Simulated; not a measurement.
# PbNiY, r2SCAN: a self-consistent calculation at fixed positions

Program: an electronic-structure code (development build), plane waves with its own PAW datasets. The cell is a known structure type with other elements put in, then strained and with its atoms displaced. It was generated, and needn't be a real material.

## Input

Lengths are in Å, energies in eV and positions fractional. Keys for the starting density, mixing and convergence are left out.

```yaml
crystal:
  lattice:
    - [0.001684, 3.236707, 3.268354]
    - [3.184814, 0.023187, 3.246851]
    - [3.182244, 3.212633, 0.025757]
  atoms:
    - { symbol: Pb, position: [0.014826, 0.072232, 0.898953] }
    - { symbol: Ni, position: [0.271262, 0.181002, 0.257789] }
    - { symbol: "Y", position: [0.388786, 0.495653, 0.491263] }
kpoints:
  mp_grid: { grid: [5, 5, 5], shift: [0.0, 0.5, 0.0] }
magnetization:
  spin_polarized: false
scf:
  occupations: { method: cold, width: 0.268 }
  lower_state_search: "off"
hamiltonian:
  pseudopotentials: { kind: paw }
  xc: r2scan
basis:
  ecutwfc: 500
```

## Result

- Free energy: -21625.5920 eV per cell, -7208.5307 eV per atom (its zero depends on the PAW datasets)
- Energy extrapolated to zero smearing: -21625.5937 eV per cell
- Valence electrons: 43
- k-points at the start of the run: 63
- Spin: not polarised

Electrons near each atom are the smooth valence density's integral over a sphere (radii in Å: Pb 1.40, Ni 1.38, Y 1.40). The spheres may overlap, only waves up to 11 Å⁻¹ are summed, and the values aren't ionic charges.

| Atom | Electrons |
|---|---|
| Pb 1 | 12.39 |
| Ni 2 | 17.85 |
| Y 3 | 9.11 |

Long-wave Fourier components of the smooth valence density, as its integral over the cell times exp(-iG·r), in electrons:

| h k l | d, Å | Re | Im |
|---|---|---|---|
| 1 1 1 | 3.729 | 0.82 | 10.7 |
| 1 0 0 | 3.727 | 2.08 | -19.9 |
| 0 1 0 | 3.694 | 8.01 | -17.7 |
| 0 0 1 | 3.690 | 0.12 | -9.87 |
| 1 1 0 | 3.244 | -2.42 | -4.66 |
| 1 0 1 | 3.213 | -2.84 | 10.6 |
| 0 1 1 | 3.183 | 0.38 | -3.37 |
| 2 1 1 | 2.300 | 17.2 | 4.98 |
| 1 2 1 | 2.273 | 16.2 | 7.95 |
| 1 0 -1 | 2.271 | 18.3 | -2.22 |
| 0 1 -1 | 2.266 | 16.1 | 0.66 |
| 1 -1 0 | 2.261 | 17.4 | -2.09 |
| 1 1 2 | 2.261 | 17.5 | 8.29 |
| 2 2 1 | 1.960 | 8.79 | -13.3 |

This state isn't known to be the ground state.
